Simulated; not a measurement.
# Ta2Ba2Ge2, r2SCAN +U: a self-consistent calculation at fixed positions

Program: an electronic-structure code (development build), plane waves with its own PAW datasets. The cell is a known structure type with other elements put in, then strained and with its atoms displaced. It was generated, and needn't be a real material.

## Input

Lengths are in Å, energies in eV and positions fractional. Keys for the starting density, mixing and convergence are left out.

```yaml
crystal:
  lattice:
    - [4.682429, -0.002265, -0.1645]
    - [-0.002265, 4.681264, -0.181674]
    - [-0.28952, -0.319746, 8.256852]
  atoms:
    - { symbol: Ta, position: [0.010213, 0.006852, 0.978898] }
    - { symbol: Ta, position: [0.461528, 0.512546, 0.008149] }
    - { symbol: Ba, position: [0.502508, 0.972755, 0.666429] }
    - { symbol: Ba, position: [0.022296, 0.495548, 0.33227] }
    - { symbol: Ge, position: [0.534889, 0.974305, 0.198783] }
    - { symbol: Ge, position: [0.967803, 0.502203, 0.790307] }
kpoints:
  mp_grid: { grid: [4, 4, 3], shift: [0.5, 0.5, 0.5] }
magnetization:
  spin_polarized: false
scf:
  occupations: { method: fermi_dirac }
  lower_state_search: "off"
hamiltonian:
  pseudopotentials: { kind: paw }
  xc: r2scan
  hubbard:
    projectors: all-electron-ortho-atomic
    sites: [{ species: Ta, l: d, u_eff: 4.77 }]
basis:
  ecutwfc: 500
```

## Result

- Free energy: -40413.2678 eV per cell, -6735.5446 eV per atom (its zero depends on the PAW datasets)
- Energy extrapolated to zero smearing: -40413.2327 eV per cell
- Valence electrons: 74
- k-points at the start of the run: 24
- Spin: not polarised

Electrons near each atom are the smooth valence density's integral over a sphere (radii in Å: Ta 1.40, Ba 1.40, Ge 1.40). The spheres may overlap, only waves up to 11 Å⁻¹ are summed, and the values aren't ionic charges.

| Atom | Electrons |
|---|---|
| Ta 1 | 10.91 |
| Ta 2 | 10.95 |
| Ba 3 | 7.39 |
| Ba 4 | 7.37 |
| Ge 5 | 13.02 |
| Ge 6 | 13.03 |

Eigenvalues of the Hubbard occupation matrices (for one spin):

- Ta 1 5d: 0.14 0.17 0.22 0.62 0.82
- Ta 2 5d: 0.15 0.19 0.24 0.59 0.81

Long-wave Fourier components of the smooth valence density, as its integral over the cell times exp(-iG·r), in electrons:

| h k l | d, Å | Re | Im |
|---|---|---|---|
| 0 0 1 | 8.223 | 22.5 | 1.17 |
| 1 0 0 | 4.674 | 0.23 | 1.36 |
| 0 1 0 | 4.671 | -0.23 | 3.23 |
| 0 1 -1 | 4.204 | -0.04 | 11.5 |
| 1 0 -1 | 4.192 | 0.17 | -14.9 |
| 0 0 2 | 4.112 | -7.62 | 0.02 |
| 1 0 1 | 3.946 | -1.10 | 12.8 |
| 0 1 1 | 3.933 | 1.37 | -10.5 |
| 1 -1 0 | 3.312 | -13.3 | 5.21 |
| 1 1 0 | 3.295 | -13.8 | -1.11 |
| 0 1 -2 | 3.212 | -0.93 | 13.5 |
| 1 0 -2 | 3.200 | -1.60 | -25.1 |
| 1 1 -1 | 3.175 | 8.57 | -0.39 |
| 1 -1 1 | 3.078 | 17.1 | 1.99 |

This state isn't known to be the ground state.
